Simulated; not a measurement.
# Li2Pt2Se8, a composed functional: a self-consistent calculation at fixed positions

Program: an electronic-structure code (development build), plane waves with its own PAW datasets. The cell is a known structure type with other elements put in, at an estimated volume. It was generated, and needn't be a real material.

## Input

Lengths are in Å, energies in eV and positions fractional. Keys for the starting density, mixing and convergence are left out.

```yaml
crystal:
  lattice:
    - [6.746158, 0.0, 0.0]
    - [0.0, 5.772801, 0.0]
    - [-2.824972, 0.0, 6.272973]
  atoms:
    - { symbol: Li, position: [0.5, 0.5, 0.0] }
    - { symbol: Li, position: [0.5, 0.0, 0.5] }
    - { symbol: Pt, position: [0.0, 0.0, 0.0] }
    - { symbol: Pt, position: [0.0, 0.5, 0.5] }
    - { symbol: Se, position: [0.8532, 0.7924, 0.6668] }
    - { symbol: Se, position: [0.1468, 0.2924, 0.8332] }
    - { symbol: Se, position: [0.1468, 0.2076, 0.3332] }
    - { symbol: Se, position: [0.8532, 0.7076, 0.1668] }
    - { symbol: Se, position: [0.3249, 0.6844, 0.6239] }
    - { symbol: Se, position: [0.6751, 0.1844, 0.8761] }
    - { symbol: Se, position: [0.6751, 0.3156, 0.3761] }
    - { symbol: Se, position: [0.3249, 0.8156, 0.1239] }
kpoints:
  mp_grid: { grid: [3, 3, 3], shift: [0.0, 0.0, 0.0] }
magnetization:
  spin_polarized: false
scf:
  occupations: { method: fermi_dirac }
  lower_state_search: "off"
hamiltonian:
  pseudopotentials: { kind: paw }
  xc: { exchange: pbe, correlation: pbe }
basis:
  ecutwfc: 420
```

## Result

- Free energy: -69207.5456 eV per cell, -5767.2955 eV per atom (its zero depends on the PAW datasets)
- Energy extrapolated to zero smearing: -69207.3547 eV per cell
- Valence electrons: 170
- k-points at the start of the run: 10
- Spin: not polarised

Electrons near each atom are the smooth valence density's integral over a sphere (radii in Å: Li 1.40, Pt 1.40, Se 1.40). The spheres may overlap, only waves up to 11 Å⁻¹ are summed, and the values aren't ionic charges.

| Atom | Electrons |
|---|---|
| Li 1 | 3.12 |
| Li 2 | 3.12 |
| Pt 3 | 17.55 |
| Pt 4 | 17.55 |
| Se 5 | 15.04 |
| Se 6 | 15.04 |
| Se 7 | 15.04 |
| Se 8 | 15.04 |
| Se 9 | 15.07 |
| Se 10 | 15.07 |
| Se 11 | 15.07 |
| Se 12 | 15.07 |

Long-wave Fourier components of the smooth valence density, as its integral over the cell times exp(-iG·r), in electrons:

| h k l | d, Å | Re | Im |
|---|---|---|---|
| 1 0 0 | 6.151 | 34.9 | 0.00 |
| 0 1 1 | 4.248 | 30.7 | 0.00 |
| 0 1 -1 | 4.248 | 30.7 | 0.00 |
| 1 1 0 | 4.209 | 2.52 | 0.00 |
| 1 -1 0 | 4.209 | -2.52 | 0.00 |
| 1 1 -1 | 4.063 | 42.3 | 0.00 |
| 1 -1 -1 | 4.063 | 42.3 | 0.00 |
| 1 0 -2 | 3.420 | 15.0 | 0.00 |
| 0 0 2 | 3.136 | 4.58 | 0.00 |
| 1 1 1 | 3.114 | -2.39 | 0.00 |
| 1 -1 1 | 3.114 | -2.39 | 0.00 |
| 2 0 0 | 3.076 | -12.1 | 0.00 |
| 1 1 -2 | 2.942 | 13.3 | 0.00 |
| 1 -1 -2 | 2.942 | -13.3 | 0.00 |

This state isn't known to be the ground state.
